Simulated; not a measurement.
# GaInHf4, PBE: a self-consistent calculation at fixed positions

Program: an electronic-structure code (development build), plane waves with its own PAW datasets. The cell is a crystal's, with a point defect. It was generated, and needn't be a real material.

## Input

Lengths are in Å, energies in eV and positions fractional. Keys for the starting density, mixing and convergence are left out.

```yaml
crystal:
  lattice:
    - [0.008152, -0.056733, 5.530084]
    - [3.501967, -3.508229, 2.806039]
    - [3.488716, 3.50313, -2.795738]
  atoms:
    - { symbol: Ga, position: [0.266235, 0.026394, 0.005562] }
    - { symbol: In, position: [0.699395, 0.060403, 0.023315] }
    - { symbol: Hf, position: [0.69029, 0.495551, 0.818592] }
    - { symbol: Hf, position: [0.16508, 0.170504, 0.472757] }
    - { symbol: Hf, position: [0.314703, 0.513118, 0.210399] }
    - { symbol: Hf, position: [0.794206, 0.817205, 0.452325] }
kpoints:
  mp_grid: { grid: [4, 4, 4], shift: [0.0, 0.5, 0.5] }
magnetization:
  spin_polarized: false
scf:
  occupations: { method: fermi_dirac }
  lower_state_search: "off"
hamiltonian:
  pseudopotentials: { kind: paw }
  xc: pbe
basis:
  ecutwfc: 420
```

## Result

- Free energy: -72266.1672 eV per cell, -12044.3612 eV per atom (its zero depends on the PAW datasets)
- Energy extrapolated to zero smearing: -72266.0626 eV per cell
- Valence electrons: 130
- k-points at the start of the run: 32
- Spin: not polarised

Electrons near each atom are the smooth valence density's integral over a sphere (radii in Å: Ga 1.40, In 1.40, Hf 1.40). The spheres may overlap, only waves up to 11 Å⁻¹ are summed, and the values aren't ionic charges.

| Atom | Electrons |
|---|---|
| Ga 1 | 12.41 |
| In 2 | 11.95 |
| Hf 3 | 23.80 |
| Hf 4 | 23.84 |
| Hf 5 | 23.88 |
| Hf 6 | 23.86 |

Long-wave Fourier components of the smooth valence density, as its integral over the cell times exp(-iG·r), in electrons:

| h k l | d, Å | Re | Im |
|---|---|---|---|
| 0 1 0 | 4.934 | -3.68 | -3.79 |
| 0 0 1 | 4.926 | -6.65 | -13.5 |
| 1 1 -1 | 4.372 | -8.00 | -3.87 |
| 1 1 0 | 4.343 | -11.0 | -5.90 |
| 1 0 -1 | 4.330 | 7.20 | 2.45 |
| 1 0 0 | 4.285 | -3.71 | 0.94 |
| 0 1 1 | 3.495 | -7.62 | -9.02 |
| 0 1 -1 | 3.477 | -15.1 | -0.51 |
| 2 1 -1 | 2.765 | 47.1 | 2.96 |
| 1 2 -1 | 2.737 | 52.2 | -1.87 |
| 1 2 0 | 2.734 | -47.0 | -6.93 |
| 1 1 -2 | 2.732 | -49.0 | -0.53 |
| 1 0 -2 | 2.726 | 39.2 | -3.81 |
| 1 1 1 | 2.710 | 51.1 | 3.04 |

This state isn't known to be the ground state.
